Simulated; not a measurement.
# Ca4Se4, PBE: a self-consistent calculation at fixed positions

Program: an electronic-structure code (development build), plane waves with its own PAW datasets. The cell is strained, with displaced atoms. It was generated, and needn't be a real material.

## Input

Lengths are in Å, energies in eV and positions fractional. Keys for the starting density, mixing and convergence are left out.

```yaml
crystal:
  lattice:
    - [-3.040561, 6.03949, 3.021905]
    - [3.056904, -3.007653, 6.03597]
    - [3.023369, 3.003743, 0.014812]
  atoms:
    - { symbol: Ca, position: [0.008985, 0.99107, 0.961286] }
    - { symbol: Ca, position: [0.981279, 0.502459, 0.564408] }
    - { symbol: Ca, position: [0.478307, 0.760343, 0.752318] }
    - { symbol: Ca, position: [0.509051, 0.229915, 0.198362] }
    - { symbol: Se, position: [0.239432, 0.369131, 0.842415] }
    - { symbol: Se, position: [0.262061, 0.895035, 0.386274] }
    - { symbol: Se, position: [0.743591, 0.124921, 0.649314] }
    - { symbol: Se, position: [0.733328, 0.599384, 0.122257] }
kpoints:
  mp_grid: { grid: [3, 3, 5], shift: [0.5, 0.5, 0.5] }
magnetization:
  spin_polarized: false
scf:
  occupations: { method: fermi_dirac }
  lower_state_search: "off"
hamiltonian:
  pseudopotentials: { kind: paw }
  xc: pbe
basis:
  ecutwfc: 420
```

## Result

- Free energy: -29159.2478 eV per cell, -3644.9060 eV per atom (its zero depends on the PAW datasets)
- Energy extrapolated to zero smearing: -29159.2478 eV per cell
- Valence electrons: 104
- k-points at the start of the run: 23
- Spin: not polarised

Electrons near each atom are the smooth valence density's integral over a sphere (radii in Å: Ca 1.40, Se 1.40). The spheres may overlap, only waves up to 11 Å⁻¹ are summed, and the values aren't ionic charges.

| Atom | Electrons |
|---|---|
| Ca 1 | 8.38 |
| Ca 2 | 8.42 |
| Ca 3 | 8.39 |
| Ca 4 | 8.48 |
| Se 5 | 15.07 |
| Se 6 | 15.16 |
| Se 7 | 15.12 |
| Se 8 | 15.09 |

Long-wave Fourier components of the smooth valence density, as its integral over the cell times exp(-iG·r), in electrons:

| h k l | d, Å | Re | Im |
|---|---|---|---|
| 0 1 0 | 7.285 | 1.67 | -3.03 |
| 1 0 0 | 6.986 | -2.29 | -0.16 |
| 1 -1 0 | 5.562 | -3.77 | -3.12 |
| 1 1 0 | 4.646 | -0.62 | -5.31 |
| 0 0 1 | 4.078 | 1.66 | 8.58 |
| 1 0 1 | 4.075 | 0.56 | 9.28 |
| 0 1 1 | 3.654 | 0.02 | -2.79 |
| 0 2 0 | 3.643 | 6.29 | -0.05 |
| 1 -1 1 | 3.624 | -4.59 | -3.25 |
| 1 -2 0 | 3.495 | -23.2 | -0.29 |
| 2 0 0 | 3.493 | -22.9 | -1.51 |
| 1 1 1 | 3.493 | -22.4 | 0.00 |
| 0 1 -1 | 3.470 | -23.1 | -1.24 |
| 2 -1 0 | 3.394 | 4.92 | -1.58 |

This state isn't known to be the ground state.
